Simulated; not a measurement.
# O4Au2Tl2Na4, r2SCAN: a self-consistent calculation at fixed positions

Program: an electronic-structure code (development build), plane waves with its own PAW datasets. The cell is a known structure type with other elements put in, then strained and with its atoms displaced. It was generated, and needn't be a real material.

## Input

Lengths are in Å, energies in eV and positions fractional. Keys for the starting density, mixing and convergence are left out.

```yaml
crystal:
  lattice:
    - [9.749453, 0.014059, -0.013419]
    - [0.007917, 5.40255, -0.029511]
    - [-0.005523, -0.021572, 3.971292]
  atoms:
    - { symbol: O, position: [0.666708, 0.274761, 0.522991] }
    - { symbol: O, position: [0.338543, 0.738338, 0.494529] }
    - { symbol: O, position: [0.153929, 0.217596, 0.005511] }
    - { symbol: O, position: [0.845015, 0.731514, 0.023501] }
    - { symbol: Au, position: [0.48644, 0.512341, 0.499725] }
    - { symbol: Au, position: [0.991593, 0.043004, 0.009871] }
    - { symbol: Tl, position: [0.495485, 0.999644, 0.035412] }
    - { symbol: Tl, position: [0.988245, 0.500019, 0.521504] }
    - { symbol: Na, position: [0.725491, 0.403326, 0.987125] }
    - { symbol: Na, position: [0.270581, 0.581938, 0.014328] }
    - { symbol: Na, position: [0.23573, 0.068114, 0.525042] }
    - { symbol: Na, position: [0.782198, 0.915672, 0.505972] }
kpoints:
  mp_grid: { grid: [2, 4, 5], shift: [0.5, 0.0, 0.5] }
magnetization:
  spin_polarized: false
scf:
  occupations: { method: fermi_dirac }
  lower_state_search: "off"
hamiltonian:
  pseudopotentials: { kind: paw }
  xc: r2scan
basis:
  ecutwfc: 500
```

## Result

- Free energy: -57472.5929 eV per cell, -4789.3827 eV per atom (its zero depends on the PAW datasets)
- Energy extrapolated to zero smearing: -57472.5920 eV per cell
- Valence electrons: 124
- k-points at the start of the run: 20
- Spin: not polarised

Electrons near each atom are the smooth valence density's integral over a sphere (radii in Å: O 0.95, Au 1.40, Tl 1.40, Na 1.40). The spheres may overlap, only waves up to 11 Å⁻¹ are summed, and the values aren't ionic charges.

| Atom | Electrons |
|---|---|
| O 1 | 5.59 |
| O 2 | 5.73 |
| O 3 | 5.73 |
| O 4 | 5.58 |
| Au 5 | 18.09 |
| Au 6 | 18.16 |
| Tl 7 | 11.18 |
| Tl 8 | 11.20 |
| Na 9 | 8.69 |
| Na 10 | 8.50 |
| Na 11 | 8.60 |
| Na 12 | 8.49 |

Long-wave Fourier components of the smooth valence density, as its integral over the cell times exp(-iG·r), in electrons:

| h k l | d, Å | Re | Im |
|---|---|---|---|
| 1 0 0 | 9.749 | 0.72 | -0.01 |
| 0 1 0 | 5.402 | -0.74 | -2.87 |
| 2 0 0 | 4.875 | 11.6 | 7.77 |
| 1 1 0 | 4.731 | 17.2 | -5.58 |
| 1 -1 0 | 4.720 | 13.5 | 3.93 |
| 0 0 1 | 3.971 | -0.14 | -0.67 |
| 1 0 -1 | 3.681 | 18.3 | -0.46 |
| 1 0 1 | 3.674 | 16.7 | 2.51 |
| 2 1 0 | 3.624 | -22.4 | -3.55 |
| 2 -1 0 | 3.614 | 21.7 | 1.00 |
| 3 0 0 | 3.250 | 0.26 | 0.45 |
| 0 1 -1 | 3.216 | 14.5 | -3.40 |
| 0 1 1 | 3.183 | 18.5 | -7.51 |
| 2 0 -1 | 3.083 | -0.78 | -0.86 |

This state isn't known to be the ground state.
